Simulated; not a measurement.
# Fe2P4, a composed functional: a self-consistent calculation at fixed positions

Program: an electronic-structure code (development build), plane waves with its own PAW datasets. The cell is a known structure type with other elements put in, then strained and with its atoms displaced. It was generated, and needn't be a real material.

## Input

Lengths are in Å, energies in eV and positions fractional. Keys for the starting density, mixing and convergence are left out.

```yaml
crystal:
  lattice:
    - [5.021683, 0.000241, 2.0e-05]
    - [0.000278, 5.799445, 0.001671]
    - [1.1e-05, 0.000793, 2.752308]
  atoms:
    - { symbol: Fe, position: [0.001526, 0.993256, 0.995825] }
    - { symbol: Fe, position: [0.504747, 0.491823, 0.504674] }
    - { symbol: P, position: [0.183548, 0.360287, 0.003237] }
    - { symbol: P, position: [0.80897, 0.643148, 0.993582] }
    - { symbol: P, position: [0.688944, 0.143703, 0.498812] }
    - { symbol: P, position: [0.313609, 0.858711, 0.502173] }
kpoints:
  mp_grid: { grid: [2, 2, 4], shift: [0, 0, 0] }
magnetization:
  spin_polarized: false
scf:
  occupations: { method: gaussian, width: 0.0138 }
hamiltonian:
  pseudopotentials: { kind: paw }
  xc: { preset: r2scan0, exx: 0.113 }
basis:
  ecutwfc: 500
```

## Result

The hybrid ran on the mesh above. Its free energy and density were then corrected to a 4×3×6 mesh, by adding the change that an r2SCAN run showed between the two meshes.

- Free energy: -12007.0570 eV per cell, -2001.1762 eV per atom (its zero depends on the PAW datasets)
- Valence electrons: 52
- k-points at the start of the run: 12
- Spin: not polarised

Electrons near each atom are the smooth valence density's integral over a sphere (radii in Å: Fe 1.40, P 1.39). The spheres may overlap, only waves up to 11 Å⁻¹ are summed, and the values aren't ionic charges.

| Atom | Electrons |
|---|---|
| Fe 1 | 16.68 |
| Fe 2 | 16.70 |
| P 3 | 4.74 |
| P 4 | 4.81 |
| P 5 | 4.79 |
| P 6 | 4.77 |

Long-wave Fourier components of the smooth valence density, as its integral over the cell times exp(-iG·r), in electrons:

| h k l | d, Å | Re | Im |
|---|---|---|---|
| 0 1 0 | 5.799 | -0.03 | -0.12 |
| 1 0 0 | 5.022 | 0.02 | 0.36 |
| 1 1 0 | 3.796 | 23.3 | 0.60 |
| 1 -1 0 | 3.796 | 23.2 | -1.65 |
| 0 2 0 | 2.900 | 21.1 | 2.15 |
| 0 0 1 | 2.752 | 0.00 | 0.66 |
| 1 2 0 | 2.511 | 3.66 | -0.01 |
| 1 -2 0 | 2.511 | -3.61 | 0.29 |
| 2 0 0 | 2.511 | 17.4 | -0.86 |
| 0 1 1 | 2.487 | 17.6 | 0.94 |
| 0 1 -1 | 2.486 | 17.8 | 1.02 |
| 1 0 1 | 2.414 | 21.4 | -0.42 |
| 1 0 -1 | 2.414 | 21.5 | -0.36 |
| 2 1 0 | 2.304 | -1.65 | 0.34 |

This state isn't known to be the ground state.
